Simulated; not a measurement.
# CdGa8Tm2, r2SCAN: a self-consistent calculation at fixed positions

Program: an electronic-structure code (development build), plane waves with its own PAW datasets. The cell is a known structure type with other elements put in, at an estimated volume. It was generated, and needn't be a real material.

## Input

Lengths are in Å, energies in eV and positions fractional. Keys for the starting density, mixing and convergence are left out.

```yaml
crystal:
  lattice:
    - [4.293694, 0.0, 0.0]
    - [0.0, 4.293694, 0.0]
    - [0.0, 0.0, 11.243934]
  atoms:
    - { symbol: Cd, position: [0.0, 0.0, 0.0] }
    - { symbol: Ga, position: [0.0, 0.5, 0.1085] }
    - { symbol: Ga, position: [0.5, 0.0, 0.1085] }
    - { symbol: Ga, position: [0.0, 0.5, 0.8915] }
    - { symbol: Ga, position: [0.5, 0.0, 0.8915] }
    - { symbol: Ga, position: [0.5, 0.5, 0.283] }
    - { symbol: Ga, position: [0.5, 0.5, 0.717] }
    - { symbol: Tm, position: [0.0, 0.0, 0.315] }
    - { symbol: Tm, position: [0.0, 0.0, 0.685] }
    - { symbol: Ga, position: [0.0, 0.5, 0.5] }
    - { symbol: Ga, position: [0.5, 0.0, 0.5] }
  symmetry: { detect: false, time_reversal: true }
kpoints:
  mp_grid: { grid: [4, 4, 2], shift: [0.0, 0.0, 0.0] }
magnetization:
  spin_polarized: false
scf:
  occupations: { method: fermi_dirac }
  lower_state_search: standard
hamiltonian:
  pseudopotentials: { kind: paw }
  xc: r2scan
basis:
  ecutwfc: 500
```

## Result

- Free energy: -64435.3004 eV per cell, -5857.7546 eV per atom (its zero depends on the PAW datasets)
- Valence electrons: 170
- Spin: not polarised

Electrons near each atom are the smooth valence density's integral over a sphere (radii in Å: Cd 1.40, Ga 1.40, Tm 1.40). The spheres may overlap, only waves up to 11 Å⁻¹ are summed, and the values aren't ionic charges.

| Atom | Electrons |
|---|---|
| Cd 1 | 19.53 |
| Ga 2 | 12.27 |
| Ga 3 | 12.27 |
| Ga 4 | 12.27 |
| Ga 5 | 12.27 |
| Ga 6 | 11.96 |
| Ga 7 | 11.96 |
| Tm 8 | 20.93 |
| Tm 9 | 20.93 |
| Ga 10 | 11.90 |
| Ga 11 | 11.90 |

Long-wave Fourier components of the smooth valence density, as its integral over the cell times exp(-iG·r), in electrons:

| h k l | d, Å | Re | Im |
|---|---|---|---|
| 0 0 1 | 11.244 | 10.4 | 0.00 |
| 0 0 2 | 5.622 | 1.30 | 0.00 |
| 0 1 0 | 4.294 | 32.1 | 0.00 |
| 1 0 0 | 4.294 | 32.1 | 0.00 |
| 0 1 1 | 4.011 | 5.60 | 0.00 |
| 0 1 -1 | 4.011 | 5.60 | 0.00 |
| 1 0 1 | 4.011 | 5.61 | 0.00 |
| 1 0 -1 | 4.011 | 5.61 | 0.00 |
| 0 0 3 | 3.748 | 21.5 | 0.00 |
| 0 1 2 | 3.412 | 9.30 | 0.00 |
| 0 1 -2 | 3.412 | 9.30 | 0.00 |
| 1 0 2 | 3.412 | 9.30 | 0.00 |
| 1 0 -2 | 3.412 | 9.30 | 0.00 |
| 1 1 0 | 3.036 | 8.56 | 0.00 |

This state isn't known to be the ground state.
